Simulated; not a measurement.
# H6RuMg2, PBE: a self-consistent calculation at fixed positions

Program: an electronic-structure code (development build), plane waves with its own PAW datasets. The cell is a known structure type with other elements put in, then strained and with its atoms displaced. It was generated, and needn't be a real material.

## Input

Lengths are in Å, energies in eV and positions fractional. Keys for the starting density, mixing and convergence are left out.

```yaml
crystal:
  lattice:
    - [-0.013357, 3.237443, 3.206438]
    - [3.306811, 0.034236, 3.158846]
    - [3.400381, 3.283421, -0.059334]
  atoms:
    - { symbol: H, position: [0.781148, 0.235285, 0.241482] }
    - { symbol: H, position: [0.218046, 0.773877, 0.261232] }
    - { symbol: H, position: [0.255941, 0.782317, 0.729463] }
    - { symbol: H, position: [0.765388, 0.253802, 0.750968] }
    - { symbol: H, position: [0.239282, 0.231683, 0.744154] }
    - { symbol: H, position: [0.749507, 0.758099, 0.255419] }
    - { symbol: Ru, position: [0.980127, 0.011455, 0.986486] }
    - { symbol: Mg, position: [0.287006, 0.218056, 0.262057] }
    - { symbol: Mg, position: [0.733141, 0.783962, 0.752208] }
kpoints:
  mp_grid: { grid: [5, 5, 5], shift: [0.5, 0.0, 0.0] }
magnetization:
  spin_polarized: false
scf:
  occupations: { method: fermi_dirac }
  lower_state_search: "off"
hamiltonian:
  pseudopotentials: { kind: paw }
  xc: pbe
basis:
  ecutwfc: 420
```

## Result

- Free energy: -9823.4441 eV per cell, -1091.4938 eV per atom (its zero depends on the PAW datasets)
- Energy extrapolated to zero smearing: -9823.4441 eV per cell
- Valence electrons: 42
- k-points at the start of the run: 63
- Spin: not polarised

Electrons near each atom are the smooth valence density's integral over a sphere (radii in Å: H 0.66, Ru 1.40, Mg 1.40). The spheres may overlap, only waves up to 11 Å⁻¹ are summed, and the values aren't ionic charges.

| Atom | Electrons |
|---|---|
| H 1 | 0.73 |
| H 2 | 0.71 |
| H 3 | 0.73 |
| H 4 | 0.84 |
| H 5 | 0.78 |
| H 6 | 0.77 |
| Ru 7 | 16.39 |
| Mg 8 | 9.03 |
| Mg 9 | 9.00 |

Long-wave Fourier components of the smooth valence density, as its integral over the cell times exp(-iG·r), in electrons:

| h k l | d, Å | Re | Im |
|---|---|---|---|
| 0 0 1 | 3.851 | 11.1 | 1.03 |
| 1 0 0 | 3.781 | 9.30 | 1.64 |
| 1 1 1 | 3.760 | 11.7 | 1.65 |
| 0 1 0 | 3.710 | 15.1 | -0.87 |
| 0 1 1 | 3.358 | -2.42 | 0.70 |
| 1 0 1 | 3.243 | -2.68 | 3.81 |
| 1 1 0 | 3.211 | -2.85 | 1.20 |
| 1 1 2 | 2.361 | 18.5 | -0.21 |
| 1 0 -1 | 2.359 | 18.7 | 0.34 |
| 1 -1 0 | 2.305 | 17.5 | 0.65 |
| 0 1 -1 | 2.285 | 17.8 | -0.76 |
| 1 2 1 | 2.284 | 18.0 | -1.15 |
| 2 1 1 | 2.278 | 17.7 | -0.67 |
| 0 1 2 | 2.043 | 3.82 | 0.75 |

This state isn't known to be the ground state.
